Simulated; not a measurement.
# OsF5Cu, PBE: a self-consistent calculation at fixed positions

Program: an electronic-structure code (development build), plane waves with its own PAW datasets. The cell is a known structure type with other elements put in, then strained and with its atoms displaced. It was generated, and needn't be a real material.

## Input

Lengths are in Å, energies in eV and positions fractional. Keys for the starting density, mixing and convergence are left out.

```yaml
crystal:
  lattice:
    - [5.4238, -0.024399, 7.7e-05]
    - [0.009554, 4.930552, -0.012847]
    - [-0.548772, -1.112954, 3.410732]
  atoms:
    - { symbol: Os, position: [0.998466, 0.999485, 0.001071], spin: 2, spin_axis: [1.0, 0.0, 0.0] }
    - { symbol: F, position: [0.137629, 0.270914, 0.803245] }
    - { symbol: F, position: [0.867665, 0.735875, 0.211489] }
    - { symbol: F, position: [0.507969, 0.506983, 0.512841] }
    - { symbol: F, position: [0.692054, 0.139801, 0.881922] }
    - { symbol: F, position: [0.310739, 0.859739, 0.122105] }
    - { symbol: Cu, position: [0.502653, 0.497621, 0.989509], spin: 1, spin_axis: [-0.5, 0.86602, 0.0] }
kpoints:
  mp_grid: { grid: [4, 4, 5], shift: [0.5, 0.0, 0.5] }
magnetization:
  noncollinear: true
  spin_orbit: false
scf:
  occupations: { method: cold, width: 0.0539 }
hamiltonian:
  pseudopotentials: { kind: paw }
  xc: pbe
basis:
  ecutwfc: 420
```

## Result

- Free energy: -22046.1986 eV per cell, -3149.4569 eV per atom (its zero depends on the PAW datasets)
- Energy extrapolated to zero smearing: -22046.1984 eV per cell
- Valence electrons: 70
- k-points at the start of the run: 40
- Spin: spinor wavefunctions
- Total spin moment of the cell: about (2.8, -0.1, 0.0) μB

Electrons near each atom are the smooth valence density's integral over a sphere (radii in Å: Os 1.40, F 0.96, Cu 1.40). The spheres may overlap, only waves up to 11 Å⁻¹ are summed, and the values aren't ionic charges. The spin moments are the program's own, under a smooth weight round each atom that overlaps its neighbours', so an atom can show some of a neighbour's spin and they needn't add up to the total.

| Atom | Electrons | Spin moment (x, y, z), μB |
|---|---|---|
| Os 1 | 15.36 | 2.04, -0.05, 0.00 |
| F 2 | 6.74 | 0.31, -0.01, 0.00 |
| F 3 | 6.74 | 0.33, -0.01, 0.00 |
| F 4 | 6.79 | -0.10, 0.00, 0.00 |
| F 5 | 6.78 | 0.31, -0.01, 0.00 |
| F 6 | 6.77 | 0.29, -0.01, 0.00 |
| Cu 7 | 19.23 | -0.31, 0.01, 0.00 |

Long-wave Fourier components of the smooth valence density, as its integral over the cell times exp(-iG·r), in electrons:

| h k l | d, Å | Re | Im |
|---|---|---|---|
| 1 0 0 | 5.355 | -6.91 | 0.62 |
| 0 1 0 | 4.682 | -4.25 | 0.12 |
| 1 -1 0 | 3.619 | 28.6 | -0.31 |
| 1 1 0 | 3.438 | 27.1 | -0.14 |
| 0 0 1 | 3.408 | 30.8 | 1.15 |
| 0 1 -1 | 3.289 | -11.4 | 0.79 |
| 1 0 -1 | 3.107 | -1.59 | 1.37 |
| 1 1 -1 | 2.960 | 19.6 | -0.74 |
| 1 0 1 | 2.689 | -0.73 | -1.71 |
| 2 0 0 | 2.678 | 18.1 | -0.64 |
| 1 -1 1 | 2.668 | 2.12 | 1.35 |
| 0 1 1 | 2.418 | 16.6 | -2.37 |
| 2 -1 0 | 2.378 | -0.79 | 0.89 |
| 0 2 0 | 2.341 | 13.2 | 0.40 |

This state isn't known to be the ground state.
